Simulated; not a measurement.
# N2CLi2, PBE: a self-consistent calculation at fixed positions

Program: an electronic-structure code (development build), plane waves with its own PAW datasets. The cell is strained, with displaced atoms. It was generated, and needn't be a real material.

## Input

Lengths are in Å, energies in eV and positions fractional. Keys for the starting density, mixing and convergence are left out.

```yaml
crystal:
  lattice:
    - [0.03838, 3.662377, -0.086157]
    - [3.765719, 0.03838, -0.074981]
    - [1.990188, 1.951654, -4.580166]
  atoms:
    - { symbol: "N", position: [0.150385, 0.130751, 0.703783] }
    - { symbol: "N", position: [0.883351, 0.907975, 0.275437] }
    - { symbol: C, position: [0.961072, 0.005334, 0.003547] }
    - { symbol: Li, position: [0.755342, 0.2589, 0.483461] }
    - { symbol: Li, position: [0.260138, 0.72486, 0.503311] }
kpoints:
  mp_grid: { grid: [5, 5, 4], shift: [0.0, 0.5, 0.5] }
magnetization:
  spin_polarized: false
scf:
  occupations: { method: fermi_dirac, width: 0.1304 }
  lower_state_search: "off"
hamiltonian:
  pseudopotentials: { kind: paw }
  xc: pbe
basis:
  ecutwfc: 420
```

## Result

- Free energy: -1431.0167 eV per cell, -286.2033 eV per atom (its zero depends on the PAW datasets)
- Energy extrapolated to zero smearing: -1431.0167 eV per cell
- Valence electrons: 20
- k-points at the start of the run: 50
- Spin: not polarised

Electrons near each atom are the smooth valence density's integral over a sphere (radii in Å: N 1.02, C 1.06, Li 1.40). The spheres may overlap, only waves up to 11 Å⁻¹ are summed, and the values aren't ionic charges.

| Atom | Electrons |
|---|---|
| N 1 | 5.10 |
| N 2 | 5.25 |
| C 3 | 4.71 |
| Li 4 | 3.26 |
| Li 5 | 3.20 |

Long-wave Fourier components of the smooth valence density, as the integral over the cell of the density times exp(-iG·r), in electrons:

| h k l | d, Å | Re | Im |
|---|---|---|---|
| 0 0 1 | 4.493 | -3.58 | -0.32 |
| 0 1 1 | 3.520 | 6.19 | -0.32 |
| 1 0 1 | 3.444 | 7.10 | 0.34 |
| 0 1 0 | 3.424 | 7.83 | -0.83 |
| 1 0 0 | 3.336 | 7.23 | 0.03 |
| 1 1 1 | 2.649 | 4.16 | -0.79 |
| 1 -1 0 | 2.598 | 4.22 | 0.94 |
| 0 1 2 | 2.389 | -3.77 | -0.18 |
| 1 0 2 | 2.371 | -4.02 | 0.11 |
| 1 1 2 | 2.345 | 2.30 | 0.71 |
| 0 1 -1 | 2.301 | -2.11 | 0.81 |
| 1 0 -1 | 2.268 | -3.22 | 1.16 |
| 1 -1 1 | 2.255 | 4.09 | 0.07 |
| 0 0 2 | 2.247 | 0.11 | -0.42 |

This state isn't known to be the ground state.
